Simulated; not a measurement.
# O8S2Ni2, r2SCAN +U: a self-consistent calculation at fixed positions

Program: an electronic-structure code (development build), plane waves with its own PAW datasets. The cell matches entry 2310561 of the Crystallography Open Database, at 1.016 times its volume per atom.

## Input

Lengths are in Å, energies in eV and positions fractional. Keys for the starting density, mixing and convergence are left out.

```yaml
crystal:
  lattice:
    - [2.59119422, 3.94183222, 0.0]
    - [2.59119422, -3.94183222, 0.0]
    - [0.0, 0.0, -6.3716737]
  atoms:
    - { symbol: O, position: [0.25, 0.75, 0.95] }
    - { symbol: O, position: [0.75, 0.25, 0.45] }
    - { symbol: O, position: [0.75, 0.25, 0.05] }
    - { symbol: O, position: [0.25, 0.75, 0.55] }
    - { symbol: S, position: [0.36, 0.64, 0.75] }
    - { symbol: S, position: [0.64, 0.36, 0.25] }
    - { symbol: Ni, position: [0.0, 0.0, 0.0] }
    - { symbol: Ni, position: [0.0, 0.0, 0.5] }
    - { symbol: O, position: [0.73, 0.77, 0.75] }
    - { symbol: O, position: [0.27, 0.23, 0.25] }
    - { symbol: O, position: [0.77, 0.73, 0.25] }
    - { symbol: O, position: [0.23, 0.27, 0.75] }
kpoints:
  mp_grid: { grid: [4, 4, 3], shift: [0.5, 0.5, 0.0] }
magnetization:
  spin_polarized: false
scf:
  occupations: { method: gaussian, width: 0.0517 }
  lower_state_search: "off"
hamiltonian:
  pseudopotentials: { kind: paw }
  xc: r2scan
  hubbard:
    projectors: all-electron-ortho-atomic
    sites: [{ species: Ni, l: d, u_eff: 2.76 }]
basis:
  ecutwfc: 500
```

## Result

- Free energy: -18039.7145 eV per cell, -1503.3095 eV per atom (its zero depends on the PAW datasets)
- Energy extrapolated to zero smearing: -18039.7144 eV per cell
- Valence electrons: 96
- k-points at the start of the run: 12
- Spin: not polarised

Electrons near each atom are the smooth valence density's integral over a sphere (radii in Å: O 0.95, S 1.32, Ni 1.38). The spheres may overlap, only waves up to 11 Å⁻¹ are summed, and the values aren't ionic charges.

| Atom | Electrons |
|---|---|
| O 1 | 5.85 |
| O 2 | 5.85 |
| O 3 | 5.85 |
| O 4 | 5.85 |
| S 5 | 8.42 |
| S 6 | 8.42 |
| Ni 7 | 17.72 |
| Ni 8 | 17.72 |
| O 9 | 5.81 |
| O 10 | 5.81 |
| O 11 | 5.81 |
| O 12 | 5.81 |

Eigenvalues of the Hubbard occupation matrices (for one spin):

- Ni 7 3d: 0.43 0.81 0.99 0.99 1.00
- Ni 8 3d: 0.43 0.81 0.99 0.99 1.00

Long-wave Fourier components of the smooth valence density, as its integral over the cell times exp(-iG·r), in electrons:

| h k l | d, Å | Re | Im |
|---|---|---|---|
| 0 1 0 | 4.330 | 26.1 | 0.00 |
| 1 0 0 | 4.330 | 26.1 | 0.00 |
| 1 -1 0 | 3.942 | 27.8 | 0.00 |
| 0 1 1 | 3.582 | -10.4 | 0.00 |
| 0 1 -1 | 3.582 | 10.4 | 0.00 |
| 1 0 1 | 3.582 | 10.4 | 0.00 |
| 1 0 -1 | 3.582 | -10.4 | 0.00 |
| 1 -1 1 | 3.352 | -9.76 | 0.00 |
| 1 -1 -1 | 3.352 | 9.76 | 0.00 |
| 0 0 2 | 3.186 | 19.4 | 0.00 |
| 1 1 0 | 2.591 | 28.0 | 0.00 |
| 0 1 2 | 2.566 | 27.0 | 0.00 |
| 0 1 -2 | 2.566 | 27.0 | 0.00 |
| 1 0 2 | 2.566 | 27.0 | 0.00 |

This state isn't known to be the ground state.
